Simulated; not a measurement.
# As4BrO6K, r2SCAN: a self-consistent calculation at fixed positions

Program: an electronic-structure code (development build), plane waves with its own PAW datasets. The cell is disordered. It was generated, and needn't be a real material.

## Input

Lengths are in Å, energies in eV and positions fractional. Keys for the starting density, mixing and convergence are left out.

```yaml
crystal:
  lattice:
    - [6.541665, -0.068154, -0.613736]
    - [0.563479, 5.541788, 0.68037]
    - [-0.449524, -1.097914, 6.003644]
  atoms:
    - { symbol: As, position: [0.014401, 0.85557, 0.27698] }
    - { symbol: As, position: [0.668633, 0.036773, 0.99479] }
    - { symbol: As, position: [0.808404, 0.196665, 0.604031] }
    - { symbol: As, position: [0.782301, 0.706607, 0.663628] }
    - { symbol: Br, position: [0.911282, 0.425339, 0.031032] }
    - { symbol: O, position: [0.997906, 0.468565, 0.432592] }
    - { symbol: O, position: [0.026331, 0.013085, 0.918699] }
    - { symbol: O, position: [0.559942, 0.870867, 0.34245] }
    - { symbol: O, position: [0.179659, 0.961305, 0.650143] }
    - { symbol: O, position: [0.291222, 0.576831, 0.436647] }
    - { symbol: O, position: [0.439331, 0.240893, 0.462372] }
    - { symbol: K, position: [0.381449, 0.560696, 0.93894] }
kpoints:
  mp_grid: { grid: [3, 3, 3], shift: [0.5, 0.5, 0.5] }
magnetization:
  spin_polarized: false
scf:
  occupations: { method: cold, width: 0.0414 }
  lower_state_search: "off"
hamiltonian:
  pseudopotentials: { kind: paw }
  xc: r2scan
basis:
  ecutwfc: 500
```

## Result

- Free energy: -27180.7110 eV per cell, -2265.0592 eV per atom (its zero depends on the PAW datasets)
- Energy extrapolated to zero smearing: -27180.7104 eV per cell
- Valence electrons: 112
- k-points at the start of the run: 14
- Spin: not polarised

Electrons near each atom are the smooth valence density's integral over a sphere (radii in Å: As 1.40, Br 1.40, O 0.95, K 1.40). The spheres may overlap, only waves up to 11 Å⁻¹ are summed, and the values aren't ionic charges.

| Atom | Electrons |
|---|---|
| As 1 | 13.42 |
| As 2 | 13.63 |
| As 3 | 13.50 |
| As 4 | 13.54 |
| Br 5 | 6.05 |
| O 6 | 5.34 |
| O 7 | 5.37 |
| O 8 | 5.30 |
| O 9 | 5.27 |
| O 10 | 5.21 |
| O 11 | 5.21 |
| K 12 | 7.80 |

Long-wave Fourier components of the smooth valence density, as its integral over the cell times exp(-iG·r), in electrons:

| h k l | d, Å | Re | Im |
|---|---|---|---|
| 1 0 0 | 6.468 | 15.1 | 22.4 |
| 0 0 1 | 6.029 | -11.2 | 5.31 |
| 0 1 0 | 5.586 | 14.6 | 8.60 |
| 1 0 -1 | 4.807 | 6.73 | 3.54 |
| 1 1 0 | 4.379 | 8.28 | 17.4 |
| 0 1 -1 | 4.212 | 0.97 | 0.76 |
| 1 0 1 | 4.098 | -18.2 | -0.16 |
| 1 -1 0 | 4.091 | -1.93 | 6.68 |
| 0 1 1 | 3.992 | 14.0 | -1.53 |
| 1 1 -1 | 3.826 | -7.24 | 2.63 |
| 1 -1 -1 | 3.485 | 2.79 | 4.93 |
| 1 1 1 | 3.315 | 14.2 | 6.13 |
| 1 -1 1 | 3.293 | -1.61 | 15.0 |
| 2 0 0 | 3.234 | -2.15 | 5.89 |

This state isn't known to be the ground state.
